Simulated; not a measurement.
# O2Sb4Ba4Mn4, a composed functional: a self-consistent calculation at fixed positions

Program: an electronic-structure code (development build), plane waves with its own PAW datasets. The cell is disordered. It was generated, and needn't be a real material.

## Input

Lengths are in Å, energies in eV and positions fractional. Keys for the starting density, mixing and convergence are left out.

```yaml
crystal:
  lattice:
    - [7.485201, 0.010751, 0.55348]
    - [1.189378, 7.838539, -0.619735]
    - [0.047886, -1.075339, 7.173439]
  atoms:
    - { symbol: O, position: [0.492555, 0.723158, 0.22974] }
    - { symbol: O, position: [0.924948, 0.687043, 0.033936] }
    - { symbol: Sb, position: [0.403478, 0.178988, 0.98676] }
    - { symbol: Sb, position: [0.408453, 0.644555, 0.908946] }
    - { symbol: Sb, position: [0.752329, 0.751447, 0.483361] }
    - { symbol: Sb, position: [0.716392, 0.948933, 0.19326] }
    - { symbol: Ba, position: [0.502405, 0.266884, 0.561015] }
    - { symbol: Ba, position: [0.773396, 0.343399, 0.124402] }
    - { symbol: Ba, position: [0.020326, 0.149529, 0.493915] }
    - { symbol: Ba, position: [0.185479, 0.56515, 0.333874] }
    - { symbol: Mn, position: [0.132314, 0.424982, 0.87291] }
    - { symbol: Mn, position: [0.784794, 0.536136, 0.755425] }
    - { symbol: Mn, position: [0.128047, 0.948325, 0.030989] }
    - { symbol: Mn, position: [0.372296, 0.885468, 0.592993] }
kpoints:
  mp_grid: { grid: [3, 3, 3], shift: [0.0, 0.0, 0.5] }
magnetization:
  spin_polarized: false
scf:
  occupations: { method: fermi_dirac }
  lower_state_search: "off"
hamiltonian:
  pseudopotentials: { kind: paw }
  xc:
    exchange: { pbe: { weight: 1.0, kappa: 1.209, mu: 0.1532 } }
    correlation: pbe
basis:
  ecutwfc: 420
```

## Result

- Free energy: -65879.5956 eV per cell, -4705.6854 eV per atom (its zero depends on the PAW datasets)
- Energy extrapolated to zero smearing: -65879.0044 eV per cell
- Valence electrons: 172
- k-points at the start of the run: 14
- Spin: not polarised

Electrons near each atom are the smooth valence density's integral over a sphere (radii in Å: O 0.95, Sb 1.40, Ba 1.40, Mn 1.40). The spheres may overlap, only waves up to 11 Å⁻¹ are summed, and the values aren't ionic charges.

| Atom | Electrons |
|---|---|
| O 1 | 5.39 |
| O 2 | 5.38 |
| Sb 3 | 13.02 |
| Sb 4 | 12.95 |
| Sb 5 | 13.02 |
| Sb 6 | 12.93 |
| Ba 7 | 7.43 |
| Ba 8 | 7.39 |
| Ba 9 | 7.40 |
| Ba 10 | 7.37 |
| Mn 11 | 14.04 |
| Mn 12 | 13.97 |
| Mn 13 | 13.85 |
| Mn 14 | 13.88 |

Long-wave Fourier components of the smooth valence density, as its integral over the cell times exp(-iG·r), in electrons:

| h k l | d, Å | Re | Im |
|---|---|---|---|
| 0 1 0 | 7.645 | -3.04 | 19.6 |
| 1 0 0 | 7.377 | -8.99 | -3.13 |
| 0 0 1 | 7.025 | 21.0 | 6.78 |
| 0 1 -1 | 5.918 | -12.3 | 15.2 |
| 1 1 0 | 5.816 | -18.8 | -12.3 |
| 1 0 1 | 5.409 | 19.9 | -20.7 |
| 1 -1 0 | 4.914 | 1.21 | -1.43 |
| 1 0 -1 | 4.817 | -7.31 | -14.7 |
| 1 1 -1 | 4.690 | -13.0 | 17.9 |
| 0 1 1 | 4.652 | -1.44 | -32.4 |
| 1 -1 1 | 4.546 | 15.3 | -12.1 |
| 1 1 1 | 4.296 | 27.1 | 2.20 |
| 0 2 0 | 3.822 | 4.06 | 3.20 |
| 0 2 -1 | 3.751 | 14.4 | -14.0 |

This state isn't known to be the ground state.
